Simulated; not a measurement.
# Ge2HoRh2, a composed functional: a self-consistent calculation at fixed positions

Program: an electronic-structure code (development build), plane waves with its own PAW datasets. The cell is a crystal's, with a point defect. It was generated, and needn't be a real material.

## Input

Lengths are in Å, energies in eV and positions fractional. Keys for the starting density, mixing and convergence are left out.

```yaml
crystal:
  lattice:
    - [0.008854, 4.004538, 0.006194]
    - [4.025843, 0.008854, 0.013365]
    - [2.00079, 1.999022, -4.981528]
  atoms:
    - { symbol: Ge, position: [0.373849, 0.356327, 0.24578] }
    - { symbol: Ge, position: [0.644061, 0.678852, 0.73488] }
    - { symbol: Ho, position: [0.053127, 0.039935, 0.98818] }
    - { symbol: Rh, position: [0.773217, 0.28034, 0.495723] }
    - { symbol: Rh, position: [0.244431, 0.750082, 0.527709] }
kpoints:
  mp_grid: { grid: [5, 5, 4], shift: [0.5, 0.5, 0.0] }
magnetization:
  spin_polarized: false
scf:
  occupations: { method: gaussian, width: 0.0128 }
  lower_state_search: standard
hamiltonian:
  pseudopotentials: { kind: paw }
  xc: { exchange: r2scan, correlation: pbesol }
basis:
  ecutwfc: 500
```

## Result

- Free energy: -32805.5344 eV per cell, -6561.1069 eV per atom (its zero depends on the PAW datasets)
- Energy extrapolated to zero smearing: -32805.5329 eV per cell
- Valence electrons: 83
- k-points at the start of the run: 51
- Spin: not polarised

Electrons near each atom are the smooth valence density's integral over a sphere (radii in Å: Ge 1.40, Ho 1.40, Rh 1.40). The spheres may overlap, only waves up to 11 Å⁻¹ are summed, and the values aren't ionic charges.

| Atom | Electrons |
|---|---|
| Ge 1 | 13.59 |
| Ge 2 | 13.91 |
| Ho 3 | 18.96 |
| Rh 4 | 16.76 |
| Rh 5 | 16.79 |

Long-wave Fourier components of the smooth valence density, as its integral over the cell times exp(-iG·r), in electrons:

| h k l | d, Å | Re | Im |
|---|---|---|---|
| 0 0 1 | 4.991 | -11.8 | 3.34 |
| 0 1 0 | 3.742 | 1.17 | -2.36 |
| 0 1 1 | 3.725 | -2.94 | -1.80 |
| 1 0 0 | 3.720 | 2.56 | -4.41 |
| 1 0 1 | 3.713 | -0.60 | -4.08 |
| 1 1 1 | 2.845 | 9.43 | -3.72 |
| 1 -1 0 | 2.833 | 10.9 | -0.90 |
| 0 1 -1 | 2.573 | 30.1 | -6.55 |
| 1 0 -1 | 2.563 | 21.0 | -6.44 |
| 0 1 2 | 2.557 | 24.1 | -1.60 |
| 1 0 2 | 2.555 | 22.2 | -0.98 |
| 0 0 2 | 2.496 | 11.7 | -2.96 |
| 1 1 0 | 2.479 | 22.2 | -8.27 |
| 1 -1 1 | 2.466 | 25.9 | -1.09 |

This state isn't known to be the ground state.
